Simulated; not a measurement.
# VF3K, a composed functional: a self-consistent calculation at fixed positions

Program: an electronic-structure code (development build), plane waves with its own PAW datasets. The cell is strained, with displaced atoms. It was generated, and needn't be a real material.

## Input

Lengths are in Å, energies in eV and positions fractional. Keys for the starting density, mixing and convergence are left out.

```yaml
crystal:
  lattice:
    - [4.075523, 0.037874, 0.10527]
    - [0.037874, 4.162541, -0.06511]
    - [0.10527, -0.06511, 3.960134]
  atoms:
    - { symbol: V, position: [0.539646, 0.475977, 0.501671], spin: 2.0 }
    - { symbol: F, position: [0.491507, 0.521601, 0.95356] }
    - { symbol: F, position: [0.985554, 0.505639, 0.490665] }
    - { symbol: F, position: [0.487866, 0.006324, 0.483036] }
    - { symbol: K, position: [0.042622, 0.984332, 0.002612] }
kpoints:
  mp_grid: { grid: [3, 3, 3], shift: [0, 0, 0] }
magnetization:
  spin_polarized: true
scf:
  occupations: { method: fermi_dirac }
hamiltonian:
  pseudopotentials: { kind: paw }
  xc: { preset: r2scan0, exx: 0.363 }
basis:
  ecutwfc: 500
```

## Result

The hybrid ran on the mesh above. Its free energy and density were then corrected to a 5×4×5 mesh, by adding the change that an r2SCAN run showed between the two meshes.

- Free energy: -6891.7491 eV per cell, -1378.3498 eV per atom (its zero depends on the PAW datasets)
- Valence electrons: 43
- k-points at the start of the run: 14
- Spin: collinear
- Total spin moment of the cell: about 3.0 μB

Electrons near each atom are the smooth valence density's integral over a sphere (radii in Å: V 1.40, F 0.96, K 1.40). The spheres may overlap, only waves up to 11 Å⁻¹ are summed, and the values aren't ionic charges. The spin moments are the program's own, from other spheres that don't overlap.

| Atom | Electrons | Spin moment, μB |
|---|---|---|
| V 1 | 13.02 | 2.02 |
| F 2 | 6.87 | 0.04 |
| F 3 | 6.85 | 0.04 |
| F 4 | 6.81 | 0.03 |
| K 5 | 7.84 | 0.00 |

Long-wave Fourier components of the smooth valence density, as its integral over the cell times exp(-iG·r), in electrons:

| h k l | d, Å | Re | Im |
|---|---|---|---|
| 0 1 0 | 4.160 | -9.78 | -0.05 |
| 1 0 0 | 4.071 | -9.79 | 0.52 |
| 0 0 1 | 3.954 | -10.0 | 0.76 |
| 1 1 0 | 2.939 | 7.64 | -2.61 |
| 1 0 1 | 2.914 | 7.50 | -5.20 |
| 0 1 -1 | 2.914 | 8.07 | 4.48 |
| 1 -1 0 | 2.881 | 6.61 | -5.25 |
| 0 1 1 | 2.820 | 7.44 | 0.46 |
| 1 0 -1 | 2.764 | 7.08 | -2.13 |
| 1 -1 1 | 2.398 | 10.8 | 5.58 |
| 1 1 1 | 2.376 | 10.9 | 2.28 |
| 1 1 -1 | 2.342 | 10.6 | -2.04 |
| 1 -1 -1 | 2.265 | 10.9 | 1.24 |
| 0 2 0 | 2.080 | 21.4 | 0.68 |

This state isn't known to be the ground state. A hybrid can settle in a wrong state on a partly filled d or f shell, so these values are doubtful.
